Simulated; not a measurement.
# Se2GaTl, r2SCAN: a self-consistent calculation at fixed positions

Program: an electronic-structure code (development build), plane waves with its own PAW datasets. The cell is a known structure type with other elements put in, at an estimated volume. It was generated, and needn't be a real material.

## Input

Lengths are in Å, energies in eV and positions fractional. Keys for the starting density, mixing and convergence are left out.

```yaml
crystal:
  lattice:
    - [2.077373, 3.598114, 0.0]
    - [-2.077373, 3.598114, 0.0]
    - [0.0, -2.398739, 7.293266]
  atoms:
    - { symbol: Se, position: [0.243, 0.243, 0.729] }
    - { symbol: Se, position: [0.757, 0.757, 0.271] }
    - { symbol: Ga, position: [0.5, 0.5, 0.5] }
    - { symbol: Tl, position: [0.0, 0.0, 0.0] }
kpoints:
  mp_grid: { grid: [5, 5, 3], shift: [0.5, 0.5, 0.0] }
magnetization:
  spin_polarized: false
scf:
  occupations: { method: fermi_dirac }
  lower_state_search: "off"
hamiltonian:
  pseudopotentials: { kind: paw }
  xc: r2scan
basis:
  ecutwfc: 500
```

## Result

- Free energy: -26206.3478 eV per cell, -6551.5869 eV per atom (its zero depends on the PAW datasets)
- Energy extrapolated to zero smearing: -26206.3193 eV per cell
- Valence electrons: 58
- k-points at the start of the run: 24
- Spin: not polarised

Electrons near each atom are the smooth valence density's integral over a sphere (radii in Å: Se 1.40, Ga 1.40, Tl 1.40). The spheres may overlap, only waves up to 11 Å⁻¹ are summed, and the values aren't ionic charges.

| Atom | Electrons |
|---|---|
| Se 1 | 14.85 |
| Se 2 | 14.85 |
| Ga 3 | 11.49 |
| Tl 4 | 11.21 |

Long-wave Fourier components of the smooth valence density, as its integral over the cell times exp(-iG·r), in electrons:

| h k l | d, Å | Re | Im |
|---|---|---|---|
| 0 0 1 | 7.293 | -4.45 | 0.00 |
| 0 0 2 | 3.647 | -5.42 | 0.00 |
| 0 1 0 | 3.550 | -0.59 | 0.00 |
| 1 0 0 | 3.550 | -0.59 | 0.00 |
| 1 1 -1 | 3.550 | -0.59 | 0.00 |
| 0 1 -1 | 3.418 | -6.02 | 0.00 |
| 1 0 -1 | 3.418 | -6.02 | 0.00 |
| 1 1 0 | 3.418 | -6.01 | 0.00 |
| 0 1 1 | 3.006 | 37.4 | 0.00 |
| 1 0 1 | 3.006 | 37.4 | 0.00 |
| 1 1 -2 | 3.006 | 37.4 | 0.00 |
| 0 1 -2 | 2.779 | 2.25 | 0.00 |
| 1 0 -2 | 2.779 | 2.25 | 0.00 |
| 1 1 1 | 2.779 | 2.24 | 0.00 |

This state isn't known to be the ground state.
